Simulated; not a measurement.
# TiCs2Cl6, PBEsol +U: a self-consistent calculation at fixed positions

Program: an electronic-structure code (development build), plane waves with its own PAW datasets. The cell matches entry 1010194 of the Crystallography Open Database, at 0.985 times its volume per atom.

## Input

Lengths are in Å, energies in eV and positions fractional. Keys for the starting density, mixing and convergence are left out.

```yaml
crystal:
  lattice:
    - [0.0, 5.08441049, 5.08441049]
    - [5.08441049, 0.0, 5.08441049]
    - [5.08441049, 5.08441049, 0.0]
  atoms:
    - { symbol: Ti, position: [0.0, 0.0, 0.0] }
    - { symbol: Cs, position: [0.25, 0.25, 0.25] }
    - { symbol: Cs, position: [0.75, 0.75, 0.75] }
    - { symbol: Cl, position: [0.77, 0.23, 0.23] }
    - { symbol: Cl, position: [0.23, 0.77, 0.23] }
    - { symbol: Cl, position: [0.23, 0.77, 0.77] }
    - { symbol: Cl, position: [0.77, 0.23, 0.77] }
    - { symbol: Cl, position: [0.23, 0.23, 0.77] }
    - { symbol: Cl, position: [0.77, 0.77, 0.23] }
kpoints:
  mp_grid: { grid: [3, 3, 3], shift: [0.0, 0.0, 0.0] }
magnetization:
  spin_polarized: true
scf:
  occupations: { method: fermi_dirac, width: 0.0447 }
hamiltonian:
  pseudopotentials: { kind: paw }
  xc: pbesol
  hubbard:
    projectors: all-electron-ortho-atomic
    sites: [{ species: Ti, l: d, u: 3.33, j: 0.8 }]
basis:
  ecutwfc: 420
```

## Result

- Free energy: -20024.9190 eV per cell, -2224.9910 eV per atom (its zero depends on the PAW datasets)
- Energy extrapolated to zero smearing: -20024.9190 eV per cell
- Valence electrons: 72
- k-points at the start of the run: 4
- Spin: collinear, with every site's spin moment under 0.01 μB

Electrons near each atom are the smooth valence density's integral over a sphere (radii in Å: Ti 1.40, Cs 1.40, Cl 1.28). The spheres may overlap, only waves up to 11 Å⁻¹ are summed, and the values aren't ionic charges.

| Atom | Electrons |
|---|---|
| Ti 1 | 11.07 |
| Cs 2 | 6.68 |
| Cs 3 | 6.68 |
| Cl 4 | 6.22 |
| Cl 5 | 6.22 |
| Cl 6 | 6.22 |
| Cl 7 | 6.22 |
| Cl 8 | 6.22 |
| Cl 9 | 6.22 |

Eigenvalues of the Hubbard occupation matrices (spin up; spin down):

- Ti 1 3d: 0.16 0.16 0.16 0.35 0.35; 0.16 0.16 0.16 0.35 0.35

Long-wave Fourier components of the smooth valence density, as its integral over the cell times exp(-iG·r), in electrons:

| h k l | d, Å | Re | Im |
|---|---|---|---|
| 0 0 1 | 5.871 | 14.5 | 0.00 |
| 0 1 0 | 5.871 | 14.5 | 0.00 |
| 1 0 0 | 5.871 | 14.5 | 0.00 |
| 1 1 1 | 5.871 | 14.5 | 0.00 |
| 0 1 1 | 5.084 | 9.26 | 0.00 |
| 1 0 1 | 5.084 | 9.26 | 0.00 |
| 1 1 0 | 5.084 | 9.26 | 0.00 |
| 0 1 -1 | 3.595 | 7.99 | 0.00 |
| 1 0 -1 | 3.595 | 7.99 | 0.00 |
| 1 1 2 | 3.595 | 7.99 | 0.00 |
| 1 -1 0 | 3.595 | 7.99 | 0.00 |
| 1 2 1 | 3.595 | 7.99 | 0.00 |
| 2 1 1 | 3.595 | 7.99 | 0.00 |
| 0 1 2 | 3.066 | 6.31 | 0.00 |

This state isn't known to be the ground state.
